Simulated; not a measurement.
# Mo3Er2, PBE: a self-consistent calculation at fixed positions

Program: an electronic-structure code (development build), plane waves with its own PAW datasets. The cell is a crystal's, with a point defect. It was generated, and needn't be a real material.

## Input

Lengths are in Å, energies in eV and positions fractional. Keys for the starting density, mixing and convergence are left out.

```yaml
crystal:
  lattice:
    - [0.000449, 3.789165, 3.787799]
    - [3.789032, 0.000232, 3.788016]
    - [3.789022, 3.789372, 0.000242]
  atoms:
    - { symbol: Mo, position: [0.58654, 0.61327, 0.658805] }
    - { symbol: Mo, position: [0.102916, 0.624271, 0.642436] }
    - { symbol: Mo, position: [0.639247, 0.592161, 0.122765] }
    - { symbol: Er, position: [0.012091, 0.979704, 0.979383] }
    - { symbol: Er, position: [0.269979, 0.247197, 0.24917] }
kpoints:
  mp_grid: { grid: [4, 4, 4], shift: [0.0, 0.0, 0.0] }
magnetization:
  spin_polarized: false
scf:
  occupations: { method: fermi_dirac }
  lower_state_search: "off"
hamiltonian:
  pseudopotentials: { kind: paw }
  xc: pbe
basis:
  ecutwfc: 420
```

## Result

- Free energy: -39036.4382 eV per cell, -7807.2876 eV per atom (its zero depends on the PAW datasets)
- Energy extrapolated to zero smearing: -39035.8852 eV per cell
- Valence electrons: 86
- k-points at the start of the run: 36
- Spin: not polarised

Electrons near each atom are the smooth valence density's integral over a sphere (radii in Å: Mo 1.40, Er 1.40). The spheres may overlap, only waves up to 11 Å⁻¹ are summed, and the values aren't ionic charges.

| Atom | Electrons |
|---|---|
| Mo 1 | 12.78 |
| Mo 2 | 12.77 |
| Mo 3 | 12.77 |
| Er 4 | 20.17 |
| Er 5 | 20.16 |

Long-wave Fourier components of the smooth valence density, as its integral over the cell times exp(-iG·r), in electrons:

| h k l | d, Å | Re | Im |
|---|---|---|---|
| 1 1 1 | 4.375 | 12.3 | 12.9 |
| 0 1 0 | 4.375 | -6.19 | 4.44 |
| 0 0 1 | 4.375 | 12.9 | -5.65 |
| 1 0 0 | 4.374 | 8.07 | -11.7 |
| 1 0 1 | 3.789 | 0.82 | 12.3 |
| 0 1 1 | 3.789 | -5.00 | -5.68 |
| 1 1 0 | 3.788 | 2.77 | -6.34 |
| 1 1 2 | 2.679 | 19.6 | 1.98 |
| 1 -1 0 | 2.679 | 32.7 | -6.34 |
| 1 2 1 | 2.679 | 32.5 | 4.22 |
| 2 1 1 | 2.679 | 20.3 | -4.78 |
| 0 1 -1 | 2.679 | 33.3 | 1.57 |
| 1 0 -1 | 2.679 | 19.4 | -2.44 |
| 2 1 2 | 2.285 | 21.2 | -19.2 |

This state isn't known to be the ground state.
